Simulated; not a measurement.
# Mn4N2, a composed functional: a self-consistent calculation at fixed positions

Program: an electronic-structure code (development build), plane waves with its own PAW datasets. The cell is a known structure type with other elements put in, at an estimated volume. It was generated, and needn't be a real material.

## Input

Lengths are in Å, energies in eV and positions fractional. Keys for the starting density, mixing and convergence are left out.

```yaml
crystal:
  lattice:
    - [0.0, 4.076499, 0.0]
    - [4.076499, 0.0, 0.0]
    - [2.038249, 2.038249, -4.334972]
  atoms:
    - { symbol: Mn, position: [0.39, 0.14, 0.72], spin: 4.5 }
    - { symbol: Mn, position: [0.14, 0.39, 0.22], spin: -4.5 }
    - { symbol: Mn, position: [0.61, 0.86, 0.28], spin: 4.5 }
    - { symbol: Mn, position: [0.86, 0.61, 0.78], spin: -4.5 }
    - { symbol: "N", position: [0.625, 0.375, 0.25], spin: 0.0 }
    - { symbol: "N", position: [0.375, 0.625, 0.75], spin: 0.0 }
kpoints:
  mp_grid: { grid: [3, 3, 3], shift: [0, 0, 0] }
magnetization:
  spin_polarized: true
scf:
  occupations: { method: fermi_dirac }
hamiltonian:
  pseudopotentials: { kind: paw }
  xc:
    exchange: pbe
    correlation: pbe
    exx: [{ coeff: 0.236, omega: 0.599 }, { coeff: 0.108 }]
basis:
  ecutwfc: 420
```

## Result

The hybrid ran on the mesh above. Its free energy and density were then corrected to a 5×5×4 mesh, by adding the change that a PBE run showed between the two meshes.

- Free energy: -16362.2079 eV per cell, -2727.0346 eV per atom (its zero depends on the PAW datasets)
- Valence electrons: 70
- Spin: collinear
- Total spin moment of the cell: about 0.0 μB

Electrons near each atom are the smooth valence density's integral over a sphere (radii in Å: Mn 1.40, N 1.02). The spheres may overlap, only waves up to 11 Å⁻¹ are summed, and the values aren't ionic charges. The spin moments are the program's own, from other spheres that don't overlap.

| Atom | Electrons | Spin moment, μB |
|---|---|---|
| Mn 1 | 14.62 | -3.56 |
| Mn 2 | 14.62 | 3.56 |
| Mn 3 | 14.62 | 3.56 |
| Mn 4 | 14.62 | -3.56 |
| N 5 | 5.07 | -0.10 |
| N 6 | 5.07 | 0.10 |

Long-wave Fourier components of the smooth valence density, as the integral over the cell of the density times exp(-iG·r), in electrons:

| h k l | d, Å | Re | Im |
|---|---|---|---|
| 0 1 0 | 3.689 | -8.50 | 0.00 |
| 0 1 1 | 3.689 | -8.50 | 0.00 |
| 1 0 0 | 3.689 | -8.50 | 0.00 |
| 1 0 1 | 3.689 | 8.50 | 0.00 |
| 1 1 0 | 2.400 | -29.2 | 0.00 |
| 1 1 2 | 2.400 | 29.2 | 0.00 |
| 1 -1 1 | 2.400 | 29.2 | 0.00 |
| 1 -1 -1 | 2.400 | -29.2 | 0.00 |
| 0 1 2 | 2.358 | -3.17 | 0.00 |
| 1 0 2 | 2.358 | -3.17 | 0.00 |
| 0 1 -1 | 2.358 | -3.17 | 0.00 |
| 1 0 -1 | 2.358 | 3.17 | 0.00 |
| 0 0 2 | 2.167 | -34.9 | 0.00 |
| 0 2 1 | 2.038 | 35.1 | 0.00 |

This state isn't known to be the ground state. The atoms' spin moments are those before the correction to the finer mesh.
